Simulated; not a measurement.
# S8Au2P2, PBE: a self-consistent calculation at fixed positions

Program: an electronic-structure code (development build), plane waves with its own PAW datasets. The cell is disordered. It was generated, and needn't be a real material.

## Input

Lengths are in Å, energies in eV and positions fractional. Keys for the starting density, mixing and convergence are left out.

```yaml
crystal:
  lattice:
    - [7.09795, 0.822151, 1.124922]
    - [1.138785, 6.15393, -0.891777]
    - [-0.753127, -0.626093, 8.137286]
  atoms:
    - { symbol: S, position: [0.064481, 0.177303, 0.050414] }
    - { symbol: S, position: [0.312332, 0.706458, 0.082608] }
    - { symbol: S, position: [0.66964, 0.456412, 0.198669] }
    - { symbol: S, position: [0.915279, 0.733978, 0.419809] }
    - { symbol: S, position: [0.611047, 0.948335, 0.225706] }
    - { symbol: S, position: [0.788027, 0.244631, 0.475748] }
    - { symbol: Au, position: [0.199931, 0.590724, 0.702617] }
    - { symbol: Au, position: [0.240373, 0.023257, 0.514812] }
    - { symbol: S, position: [0.468269, 0.989952, 0.891779] }
    - { symbol: S, position: [0.294212, 0.381444, 0.297848] }
    - { symbol: P, position: [0.786509, 0.559133, 0.871725] }
    - { symbol: P, position: [0.840151, 0.048324, 0.770715] }
kpoints:
  mp_grid: { grid: [3, 3, 3], shift: [0.0, 0.0, 0.5] }
magnetization:
  spin_polarized: false
scf:
  occupations: { method: fermi_dirac }
  lower_state_search: "off"
hamiltonian:
  pseudopotentials: { kind: paw }
  xc: pbe
basis:
  ecutwfc: 420
```

## Result

- Free energy: -35008.8958 eV per cell, -2917.4080 eV per atom (its zero depends on the PAW datasets)
- Energy extrapolated to zero smearing: -35008.6755 eV per cell
- Valence electrons: 96
- k-points at the start of the run: 14
- Spin: not polarised

Electrons near each atom are the smooth valence density's integral over a sphere (radii in Å: S 1.32, Au 1.40, P 1.39). The spheres may overlap, only waves up to 11 Å⁻¹ are summed, and the values aren't ionic charges.

| Atom | Electrons |
|---|---|
| S 1 | 4.77 |
| S 2 | 4.76 |
| S 3 | 4.75 |
| S 4 | 4.76 |
| S 5 | 4.73 |
| S 6 | 4.78 |
| Au 7 | 17.44 |
| Au 8 | 17.44 |
| S 9 | 4.79 |
| S 10 | 4.75 |
| P 11 | 3.62 |
| P 12 | 3.66 |

Long-wave Fourier components of the smooth valence density, as its integral over the cell times exp(-iG·r), in electrons:

| h k l | d, Å | Re | Im |
|---|---|---|---|
| 0 0 1 | 7.912 | -14.4 | 6.07 |
| 1 0 0 | 6.920 | 5.04 | -23.6 |
| 0 1 0 | 5.893 | 4.23 | 4.33 |
| 1 0 1 | 5.564 | 4.95 | 22.6 |
| 0 1 -1 | 5.438 | -0.39 | 6.40 |
| 1 1 0 | 5.298 | 2.42 | -2.11 |
| 1 0 -1 | 4.914 | -20.4 | 5.18 |
| 1 1 -1 | 4.703 | 8.99 | -3.14 |
| 0 1 1 | 4.236 | -15.8 | -2.95 |
| 1 1 1 | 4.152 | -10.5 | 3.92 |
| 1 -1 0 | 3.961 | -10.7 | -1.73 |
| 0 0 2 | 3.956 | 1.30 | -6.15 |
| 1 -1 1 | 3.946 | -6.50 | 1.19 |
| 0 1 -2 | 3.758 | 20.6 | -13.0 |

This state isn't known to be the ground state.
